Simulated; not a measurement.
# Sn, a composed functional: a self-consistent calculation at fixed positions

Program: an electronic-structure code (development build), plane waves with its own PAW datasets. The system is an isolated atom, molecule or cluster in a periodic box.

## Input

Lengths are in Å, energies in eV and positions fractional. Keys for the starting density, mixing and convergence are left out.

```yaml
crystal:
  lattice:
    - [10.366198, 0.0, 0.0]
    - [0.0, 9.745457, 0.0]
    - [0.0, 0.0, 9.824401]
  atoms:
    - { symbol: Sn, position: [0.5, 0.5, 0.5], spin: 2.0 }
kpoints:
  mp_grid: { grid: [1, 1, 1], shift: [0.0, 0.0, 0.0] }
magnetization:
  spin_polarized: true
scf:
  occupations: { method: fermi_dirac }
hamiltonian:
  pseudopotentials: { kind: paw }
  xc: { exchange: { slater: 0.41, b88: 0.59 }, correlation: lyp }
basis:
  ecutwfc: 420
```

## Result

- Free energy: -5946.5450 eV per cell, -5946.5450 eV per atom (its zero depends on the PAW datasets)
- Energy extrapolated to zero smearing: -5946.4492 eV per cell
- Valence electrons: 14
- k-points at the start of the run: 1
- Spin: collinear
- Total spin moment of the cell: about 2.0 μB

Electrons near each atom are the smooth valence density's integral over a sphere (radii in Å: Sn 1.40). The spheres may overlap, only waves up to 11 Å⁻¹ are summed, and the values aren't ionic charges. The spin moments are the program's own, from other spheres that don't overlap.

| Atom | Electrons | Spin moment, μB |
|---|---|---|
| Sn 1 | 11.98 | 1.99 |

Long-wave Fourier components of the smooth valence density, as its integral over the cell times exp(-iG·r), in electrons:

| h k l | d, Å | Re | Im |
|---|---|---|---|
| 1 0 0 | 10.366 | -13.2 | 0.00 |
| 0 0 1 | 9.824 | -13.1 | 0.00 |
| 0 1 0 | 9.745 | -13.1 | 0.00 |
| 1 0 1 | 7.131 | 12.4 | 0.00 |
| 1 0 -1 | 7.131 | 12.4 | 0.00 |
| 1 1 0 | 7.100 | 12.4 | 0.00 |
| 1 -1 0 | 7.100 | 12.4 | 0.00 |
| 0 1 1 | 6.919 | 12.3 | 0.00 |
| 0 1 -1 | 6.919 | 12.3 | 0.00 |
| 1 1 1 | 5.755 | -11.7 | 0.00 |
| 1 1 -1 | 5.755 | -11.7 | 0.00 |
| 1 -1 1 | 5.755 | -11.7 | 0.00 |
| 1 -1 -1 | 5.755 | -11.7 | 0.00 |
| 2 0 0 | 5.183 | 11.2 | 0.00 |

This state isn't known to be the ground state.
